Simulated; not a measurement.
# FeO2H2, a composed functional: a self-consistent calculation at fixed positions

Program: an electronic-structure code (development build), plane waves with its own PAW datasets. The cell is a known structure type with other elements put in, at an estimated volume. It was generated, and needn't be a real material.

## Input

Lengths are in Å, energies in eV and positions fractional. Keys for the starting density, mixing and convergence are left out.

```yaml
crystal:
  lattice:
    - [3.138317, 0.0, 0.0]
    - [-1.569158, 2.717864, 0.0]
    - [0.0, 0.0, 4.622965]
  atoms:
    - { symbol: Fe, position: [0.0, 0.0, 0.0], spin: 4.0 }
    - { symbol: O, position: [0.3333, 0.6667, 0.2153] }
    - { symbol: O, position: [0.6667, 0.3333, 0.7847] }
    - { symbol: H, position: [0.3333, 0.6667, 0.4537] }
    - { symbol: H, position: [0.6667, 0.3333, 0.5463] }
kpoints:
  mp_grid: { grid: [7, 7, 4], shift: [0, 0, 0] }
magnetization:
  spin_polarized: true
scf:
  occupations: { method: fermi_dirac }
hamiltonian:
  pseudopotentials: { kind: paw }
  xc: { exchange: pbesol, correlation: pbesol, exx: { coeff: 0.155 } }
basis:
  ecutwfc: 420
```

## Result

- Free energy: -5608.7281 eV per cell, -1121.7456 eV per atom (its zero depends on the PAW datasets)
- Energy extrapolated to zero smearing: -5608.7280 eV per cell
- Valence electrons: 30
- k-points at the start of the run: 60
- Spin: collinear
- Total spin moment of the cell: about 4.0 μB

Electrons near each atom are the smooth valence density's integral over a sphere (radii in Å: Fe 1.40, O 0.95, H 0.66). The spheres may overlap, only waves up to 11 Å⁻¹ are summed, and the values aren't ionic charges. The spin moments are the program's own, from other spheres that don't overlap.

| Atom | Electrons | Spin moment, μB |
|---|---|---|
| Fe 1 | 15.76 | 3.42 |
| O 2 | 5.79 | 0.07 |
| O 3 | 5.79 | 0.07 |
| H 4 | 0.77 | 0.00 |
| H 5 | 0.77 | 0.00 |

Long-wave Fourier components of the smooth valence density, as its integral over the cell times exp(-iG·r), in electrons:

| h k l | d, Å | Re | Im |
|---|---|---|---|
| 0 0 1 | 4.623 | 14.5 | 0.00 |
| 1 0 0 | 2.718 | 6.18 | 0.00 |
| 0 1 0 | 2.718 | 6.18 | 0.00 |
| 1 -1 0 | 2.718 | 6.18 | 0.00 |
| 1 0 1 | 2.343 | 2.87 | 0.00 |
| 1 0 -1 | 2.343 | 15.7 | 0.00 |
| 0 1 1 | 2.343 | 15.7 | 0.00 |
| 0 1 -1 | 2.343 | 2.87 | 0.00 |
| 1 -1 1 | 2.343 | 15.7 | 0.00 |
| 1 -1 -1 | 2.343 | 2.87 | 0.00 |
| 0 0 2 | 2.312 | 3.40 | 0.00 |
| 0 1 2 | 1.761 | 10.9 | 0.00 |
| 0 1 -2 | 1.761 | 7.83 | 0.00 |
| 1 0 2 | 1.761 | 7.83 | 0.00 |

This state isn't known to be the ground state.
